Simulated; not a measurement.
# La, PBE: a self-consistent calculation at fixed positions

Program: an electronic-structure code (development build), plane waves with its own PAW datasets. The system is an isolated atom, molecule or cluster in a periodic box.

## Input

Lengths are in Å, energies in eV and positions fractional. Keys for the starting density, mixing and convergence are left out.

```yaml
crystal:
  lattice:
    - [9.544072, 0.0, 0.0]
    - [0.0, 9.577193, 0.0]
    - [0.0, 0.0, 5.816211]
  atoms:
    - { symbol: La, position: [0.247564, 0.115899, 0.452667] }
kpoints:
  mp_grid: { grid: [1, 1, 1], shift: [0.0, 0.0, 0.0] }
magnetization:
  spin_polarized: false
scf:
  occupations: { method: fermi_dirac }
  lower_state_search: "off"
hamiltonian:
  pseudopotentials: { kind: paw }
  xc: pbe
basis:
  ecutwfc: 420
```

## Result

- Free energy: -6246.8468 eV per cell, -6246.8468 eV per atom (its zero depends on the PAW datasets)
- Energy extrapolated to zero smearing: -6246.6641 eV per cell
- Valence electrons: 11
- k-points at the start of the run: 1
- Spin: not polarised

Electrons near each atom are the smooth valence density's integral over a sphere (radii in Å: La 1.40). The spheres may overlap, only waves up to 11 Å⁻¹ are summed, and the values aren't ionic charges.

| Atom | Electrons |
|---|---|
| La 1 | 8.04 |

Long-wave Fourier components of the smooth valence density, as its integral over the cell times exp(-iG·r), in electrons:

| h k l | d, Å | Re | Im |
|---|---|---|---|
| 0 1 0 | 9.577 | 7.16 | -6.39 |
| 1 0 0 | 9.544 | 0.15 | -9.58 |
| 1 1 0 | 6.760 | -5.56 | -6.43 |
| 1 -1 0 | 6.760 | 5.76 | -6.26 |
| 0 0 1 | 5.816 | -7.09 | -2.17 |
| 0 1 1 | 4.971 | -6.15 | 2.82 |
| 0 1 -1 | 4.971 | -3.51 | 5.78 |
| 1 0 1 | 4.967 | -2.08 | 6.43 |
| 1 0 -1 | 4.967 | 1.88 | 6.49 |
| 0 2 0 | 4.789 | 0.80 | -6.92 |
| 2 0 0 | 4.772 | -6.94 | -0.21 |
| 1 1 1 | 4.409 | 2.50 | 5.67 |
| 1 1 -1 | 4.409 | 5.25 | 3.30 |
| 1 -1 1 | 4.409 | -5.35 | 3.13 |

This state isn't known to be the ground state.
